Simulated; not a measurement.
# B3Y, PBE: a self-consistent calculation at fixed positions

Program: an electronic-structure code (development build), plane waves with its own PAW datasets. The cell is a known structure type with other elements put in, then strained and with its atoms displaced. It was generated, and needn't be a real material.

## Input

Lengths are in Å, energies in eV and positions fractional. Keys for the starting density, mixing and convergence are left out.

```yaml
crystal:
  lattice:
    - [3.373932, -0.044787, 0.001619]
    - [-0.044787, 3.465171, -0.054708]
    - [0.001619, -0.054708, 3.375823]
  atoms:
    - { symbol: B, position: [0.960069, 0.484129, 0.51375] }
    - { symbol: B, position: [0.501669, 0.995827, 0.475688] }
    - { symbol: B, position: [0.52464, 0.521266, 0.01117] }
    - { symbol: "Y", position: [0.993821, 0.964328, 0.019376] }
kpoints:
  mp_grid: { grid: [5, 5, 5], shift: [0.0, 0.5, 0.5] }
magnetization:
  spin_polarized: false
scf:
  occupations: { method: fermi_dirac }
  lower_state_search: "off"
hamiltonian:
  pseudopotentials: { kind: paw }
  xc: pbe
basis:
  ecutwfc: 420
```

## Result

- Free energy: -4311.5576 eV per cell, -1077.8894 eV per atom (its zero depends on the PAW datasets)
- Energy extrapolated to zero smearing: -4311.5453 eV per cell
- Valence electrons: 20
- k-points at the start of the run: 63
- Spin: not polarised

Electrons near each atom are the smooth valence density's integral over a sphere (radii in Å: B 1.15, Y 1.40). The spheres may overlap, only waves up to 11 Å⁻¹ are summed, and the values aren't ionic charges.

| Atom | Electrons |
|---|---|
| B 1 | 2.65 |
| B 2 | 2.69 |
| B 3 | 2.70 |
| Y 4 | 9.97 |

Long-wave Fourier components of the smooth valence density, as its integral over the cell times exp(-iG·r), in electrons:

| h k l | d, Å | Re | Im |
|---|---|---|---|
| 0 1 0 | 3.463 | 4.63 | 1.55 |
| 0 0 1 | 3.374 | 4.63 | -0.98 |
| 1 0 0 | 3.373 | 4.59 | 0.89 |
| 0 1 -1 | 2.456 | 2.96 | 1.76 |
| 1 -1 0 | 2.449 | 3.15 | -0.86 |
| 1 0 1 | 2.386 | 3.09 | -0.12 |
| 1 1 0 | 2.385 | 2.95 | 0.46 |
| 1 0 -1 | 2.385 | 3.06 | 0.29 |
| 0 1 1 | 2.379 | 3.07 | 0.42 |
| 1 -1 1 | 2.004 | 4.01 | -0.75 |
| 1 1 -1 | 1.968 | 3.66 | 0.95 |
| 1 -1 -1 | 1.961 | 3.84 | -0.13 |
| 1 1 1 | 1.928 | 3.57 | 0.35 |
| 0 2 0 | 1.732 | 2.34 | 0.79 |

This state isn't known to be the ground state.
